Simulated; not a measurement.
# Ir5Hf, PBE: a self-consistent calculation at fixed positions

Program: an electronic-structure code (development build), plane waves with its own PAW datasets. The cell is a known structure type with other elements put in, at an estimated volume. It was generated, and needn't be a real material.

## Input

Lengths are in Å, energies in eV and positions fractional. Keys for the starting density, mixing and convergence are left out.

```yaml
crystal:
  lattice:
    - [2.550391, 4.417403, 0.0]
    - [-2.550391, 4.417403, 0.0]
    - [0.0, 0.0, 3.965377]
  atoms:
    - { symbol: Ir, position: [0.3333, 0.3334, 0.0] }
    - { symbol: Ir, position: [0.6666, 0.6667, 0.0] }
    - { symbol: Hf, position: [0.0, 0.0, 0.0] }
    - { symbol: Ir, position: [0.5, 0.5, 0.5] }
    - { symbol: Ir, position: [0.5, 0.0, 0.5] }
    - { symbol: Ir, position: [0.0, 0.5, 0.5] }
kpoints:
  mp_grid: { grid: [4, 4, 5], shift: [0.0, 0.0, 0.0] }
magnetization:
  spin_polarized: false
scf:
  occupations: { method: fermi_dirac, width: 0.0444 }
  lower_state_search: "off"
hamiltonian:
  pseudopotentials: { kind: paw }
  xc: pbe
basis:
  ecutwfc: 420
```

## Result

- Free energy: -75396.0473 eV per cell, -12566.0079 eV per atom (its zero depends on the PAW datasets)
- Energy extrapolated to zero smearing: -75396.0277 eV per cell
- Valence electrons: 111
- k-points at the start of the run: 21
- Spin: not polarised

Electrons near each atom are the smooth valence density's integral over a sphere (radii in Å: Ir 1.40, Hf 1.40). The spheres may overlap, only waves up to 11 Å⁻¹ are summed, and the values aren't ionic charges.

| Atom | Electrons |
|---|---|
| Ir 1 | 16.77 |
| Ir 2 | 16.77 |
| Hf 3 | 23.82 |
| Ir 4 | 16.74 |
| Ir 5 | 16.74 |
| Ir 6 | 16.74 |

Long-wave Fourier components of the smooth valence density, as its integral over the cell times exp(-iG·r), in electrons:

| h k l | d, Å | Re | Im |
|---|---|---|---|
| 0 1 0 | 4.417 | -5.13 | 0.00 |
| 1 0 0 | 4.417 | -5.13 | 0.00 |
| 1 1 0 | 4.417 | -5.12 | 0.00 |
| 0 0 1 | 3.965 | 7.97 | 0.00 |
| 0 1 1 | 2.951 | 17.1 | 0.00 |
| 0 1 -1 | 2.951 | 17.1 | 0.00 |
| 1 0 1 | 2.951 | 17.1 | 0.00 |
| 1 0 -1 | 2.951 | 17.1 | 0.00 |
| 1 1 1 | 2.951 | 17.1 | 0.00 |
| 1 1 -1 | 2.951 | 17.1 | 0.00 |
| 1 -1 0 | 2.550 | 23.5 | 0.01 |
| 1 2 0 | 2.550 | 23.5 | -0.01 |
| 2 1 0 | 2.550 | 23.5 | 0.01 |
| 0 2 0 | 2.209 | 26.8 | 0.00 |

This state isn't known to be the ground state.
